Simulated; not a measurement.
# Tl4Zr2Se6, PBE: a self-consistent calculation at fixed positions

Program: an electronic-structure code (development build), plane waves with its own PAW datasets. The cell is a known structure type with other elements put in, then strained and with its atoms displaced. It was generated, and needn't be a real material.

## Input

Lengths are in Å, energies in eV and positions fractional. Keys for the starting density, mixing and convergence are left out.

```yaml
crystal:
  lattice:
    - [8.145169, 0.041489, 0.020268]
    - [0.019734, 3.881385, 0.020003]
    - [-1.349606, 0.04712, 10.563751]
  atoms:
    - { symbol: Tl, position: [0.060967, 0.270022, 0.66109] }
    - { symbol: Tl, position: [0.939005, 0.836901, 0.315733] }
    - { symbol: Tl, position: [0.759239, 0.27339, 0.971765] }
    - { symbol: Tl, position: [0.256684, 0.75328, 0.992859] }
    - { symbol: Zr, position: [0.414548, 0.220456, 0.338891] }
    - { symbol: Zr, position: [0.57074, 0.769917, 0.708473] }
    - { symbol: Se, position: [0.151541, 0.2385, 0.193663] }
    - { symbol: Se, position: [0.883051, 0.783084, 0.817886] }
    - { symbol: Se, position: [0.436564, 0.290104, 0.770386] }
    - { symbol: Se, position: [0.557862, 0.827378, 0.220973] }
    - { symbol: Se, position: [0.674959, 0.208626, 0.504448] }
    - { symbol: Se, position: [0.343582, 0.771031, 0.487909] }
kpoints:
  mp_grid: { grid: [3, 5, 2], shift: [0.0, 0.5, 0.5] }
magnetization:
  spin_polarized: false
scf:
  occupations: { method: fermi_dirac }
  lower_state_search: "off"
hamiltonian:
  pseudopotentials: { kind: paw }
  xc: pbe
basis:
  ecutwfc: 420
```

## Result

- Free energy: -86966.1322 eV per cell, -7247.1777 eV per atom (its zero depends on the PAW datasets)
- Energy extrapolated to zero smearing: -86966.1084 eV per cell
- Valence electrons: 172
- k-points at the start of the run: 15
- Spin: not polarised

Electrons near each atom are the smooth valence density's integral over a sphere (radii in Å: Tl 1.40, Zr 1.40, Se 1.40). The spheres may overlap, only waves up to 11 Å⁻¹ are summed, and the values aren't ionic charges.

| Atom | Electrons |
|---|---|
| Tl 1 | 11.18 |
| Tl 2 | 11.19 |
| Tl 3 | 11.28 |
| Tl 4 | 11.17 |
| Zr 5 | 10.29 |
| Zr 6 | 10.22 |
| Se 7 | 15.13 |
| Se 8 | 15.09 |
| Se 9 | 15.39 |
| Se 10 | 15.15 |
| Se 11 | 15.01 |
| Se 12 | 15.20 |

Long-wave Fourier components of the smooth valence density, as its integral over the cell times exp(-iG·r), in electrons:

| h k l | d, Å | Re | Im |
|---|---|---|---|
| 0 0 1 | 10.567 | -10.3 | 2.03 |
| 1 0 0 | 8.082 | -20.1 | -2.58 |
| 1 0 -1 | 6.843 | 29.0 | 0.78 |
| 1 0 1 | 6.066 | 2.13 | 1.65 |
| 0 0 2 | 5.283 | -22.0 | 7.69 |
| 1 0 -2 | 4.698 | 8.95 | 2.25 |
| 1 0 2 | 4.190 | -13.0 | 0.41 |
| 2 0 0 | 4.041 | 6.75 | 5.27 |
| 2 0 -1 | 3.941 | 4.89 | -4.12 |
| 0 1 0 | 3.881 | 15.8 | -2.03 |
| 0 1 1 | 3.655 | -2.94 | -8.07 |
| 0 1 -1 | 3.631 | -8.85 | 16.9 |
| 2 0 1 | 3.627 | -27.8 | 3.47 |
| 0 0 3 | 3.522 | -14.1 | 2.78 |

This state isn't known to be the ground state.
